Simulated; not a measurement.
# Rb2CrCl4, HSE06: a self-consistent calculation at fixed positions

Program: an electronic-structure code (development build), plane waves with its own PAW datasets. The cell matches entry 1533153 of the Crystallography Open Database, at 0.974 times its volume per atom.

## Input

Lengths are in Å, energies in eV and positions fractional. Keys for the starting density, mixing and convergence are left out.

```yaml
crystal:
  lattice:
    - [0.0, 5.096949, 0.0]
    - [5.096949, 0.0, 0.0]
    - [2.548474, 2.548474, -7.815421]
  atoms:
    - { symbol: Rb, position: [0.362, 0.362, 0.276] }
    - { symbol: Rb, position: [0.638, 0.638, 0.724] }
    - { symbol: Cr, position: [0.0, 0.0, 0.0] }
    - { symbol: Cl, position: [0.6544, 0.1544, 0.6912] }
    - { symbol: Cl, position: [0.1544, 0.6544, 0.6912] }
    - { symbol: Cl, position: [0.3456, 0.8456, 0.3088] }
    - { symbol: Cl, position: [0.8456, 0.3456, 0.3088] }
kpoints:
  mp_grid: { grid: [2, 2, 2], shift: [0, 0, 0] }
magnetization:
  spin_polarized: false
scf:
  occupations: { method: fermi_dirac }
hamiltonian:
  pseudopotentials: { kind: paw }
  xc: hse06
basis:
  ecutwfc: 420
```

## Result

The hybrid ran on the mesh above. Its free energy and density were then corrected to a 4×4×3 mesh, by adding the change that a PBE run showed between the two meshes.

- Free energy: -14233.7994 eV per cell, -2033.3999 eV per atom (its zero depends on the PAW datasets)
- Valence electrons: 60
- k-points at the start of the run: 4
- Spin: not polarised

Electrons near each atom are the smooth valence density's integral over a sphere (radii in Å: Rb 1.40, Cr 1.40, Cl 1.28). The spheres may overlap, only waves up to 11 Å⁻¹ are summed, and the values aren't ionic charges.

| Atom | Electrons |
|---|---|
| Rb 1 | 7.80 |
| Rb 2 | 7.80 |
| Cr 3 | 12.20 |
| Cl 4 | 6.28 |
| Cl 5 | 6.28 |
| Cl 6 | 6.28 |
| Cl 7 | 6.28 |

Long-wave Fourier components of the smooth valence density, as its integral over the cell times exp(-iG·r), in electrons:

| h k l | d, Å | Re | Im |
|---|---|---|---|
| 0 0 1 | 7.815 | 0.74 | 0.00 |
| 0 1 0 | 4.846 | 2.98 | 0.00 |
| 0 1 1 | 4.846 | 2.98 | 0.00 |
| 1 0 0 | 4.846 | 2.98 | 0.00 |
| 1 0 1 | 4.846 | 2.98 | 0.00 |
| 0 0 2 | 3.908 | -14.7 | 0.00 |
| 0 1 2 | 3.643 | 19.1 | 0.00 |
| 0 1 -1 | 3.643 | 19.1 | 0.00 |
| 1 0 2 | 3.643 | 19.1 | 0.00 |
| 1 0 -1 | 3.643 | 19.1 | 0.00 |
| 1 -1 0 | 3.604 | 2.69 | 0.00 |
| 1 1 1 | 3.604 | 2.69 | 0.00 |
| 1 1 0 | 3.273 | 13.8 | 0.00 |
| 1 1 2 | 3.273 | 13.8 | 0.00 |

This state isn't known to be the ground state.
